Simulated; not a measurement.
# O7BaNi2Li2, a composed functional +U: a self-consistent calculation at fixed positions

Program: an electronic-structure code (development build), plane waves with its own PAW datasets. The cell is a known structure type with other elements put in, at an estimated volume. It was generated, and needn't be a real material.

## Input

Lengths are in Å, energies in eV and positions fractional. Keys for the starting density, mixing and convergence are left out.

```yaml
crystal:
  lattice:
    - [-2.78640968, 2.79009586, 0.0]
    - [2.78640968, 0.0, 8.97156263]
    - [2.78640968, 2.79009586, 0.0]
  atoms:
    - { symbol: O, position: [0.2855, 0.571, 0.7145] }
    - { symbol: O, position: [0.7145, 0.429, 0.2855] }
    - { symbol: Ba, position: [0.0, 0.0, 0.0] }
    - { symbol: O, position: [0.5, 0.0, 0.5] }
    - { symbol: Ni, position: [0.38456, 0.76912, 0.61544] }
    - { symbol: Ni, position: [0.61544, 0.23088, 0.38456] }
    - { symbol: Li, position: [0.25, 0.5, 0.25] }
    - { symbol: Li, position: [0.75, 0.5, 0.75] }
    - { symbol: O, position: [0.1073, 0.2146, 0.3927] }
    - { symbol: O, position: [0.3927, 0.7854, 0.1073] }
    - { symbol: O, position: [0.8927, 0.7854, 0.6073] }
    - { symbol: O, position: [0.6073, 0.2146, 0.8927] }
kpoints:
  mp_grid: { grid: [5, 2, 5], shift: [0.0, 0.5, 0.0] }
magnetization:
  spin_polarized: false
scf:
  occupations: { method: fermi_dirac }
  lower_state_search: "off"
hamiltonian:
  pseudopotentials: { kind: paw }
  xc: { exchange: rpbe, correlation: lyp }
  hubbard:
    projectors: all-electron-ortho-atomic
    sites: [{ species: Ni, l: d, u_eff: 6.64 }]
basis:
  ecutwfc: 420
```

## Result

- Free energy: -22034.1760 eV per cell, -1836.1813 eV per atom (its zero depends on the PAW datasets)
- Energy extrapolated to zero smearing: -22033.9632 eV per cell
- Valence electrons: 94
- k-points at the start of the run: 15
- Spin: not polarised

Electrons near each atom are the smooth valence density's integral over a sphere (radii in Å: O 0.95, Ba 1.40, Ni 1.38, Li 1.40). The spheres may overlap, only waves up to 11 Å⁻¹ are summed, and the values aren't ionic charges.

| Atom | Electrons |
|---|---|
| O 1 | 5.60 |
| O 2 | 5.60 |
| Ba 3 | 7.44 |
| O 4 | 5.54 |
| Ni 5 | 18.32 |
| Ni 6 | 18.32 |
| Li 7 | 3.14 |
| Li 8 | 3.14 |
| O 9 | 5.51 |
| O 10 | 5.51 |
| O 11 | 5.51 |
| O 12 | 5.51 |

Eigenvalues of the Hubbard occupation matrices (for one spin):

- Ni 5 3d: 0.53 0.60 0.99 0.99 1.00
- Ni 6 3d: 0.53 0.60 0.99 0.99 1.00

Long-wave Fourier components of the smooth valence density, as its integral over the cell times exp(-iG·r), in electrons:

| h k l | d, Å | Re | Im |
|---|---|---|---|
| 0 1 0 | 8.972 | 7.73 | 0.00 |
| 0 2 0 | 4.486 | -26.6 | 0.00 |
| 0 0 1 | 3.851 | -24.3 | 0.00 |
| 0 1 1 | 3.851 | -24.3 | 0.00 |
| 1 0 0 | 3.851 | -24.3 | 0.00 |
| 1 -1 0 | 3.851 | -24.3 | 0.00 |
| 0 1 -1 | 3.292 | 21.1 | 0.00 |
| 0 2 1 | 3.292 | 21.1 | 0.00 |
| 1 1 0 | 3.292 | 21.1 | 0.00 |
| 1 -2 0 | 3.292 | 21.1 | 0.00 |
| 0 3 0 | 2.990 | -18.3 | 0.00 |
| 1 0 1 | 2.790 | 21.1 | 0.00 |
| 1 -1 -1 | 2.786 | 21.1 | 0.00 |
| 1 1 1 | 2.664 | 2.34 | 0.00 |

This state isn't known to be the ground state.
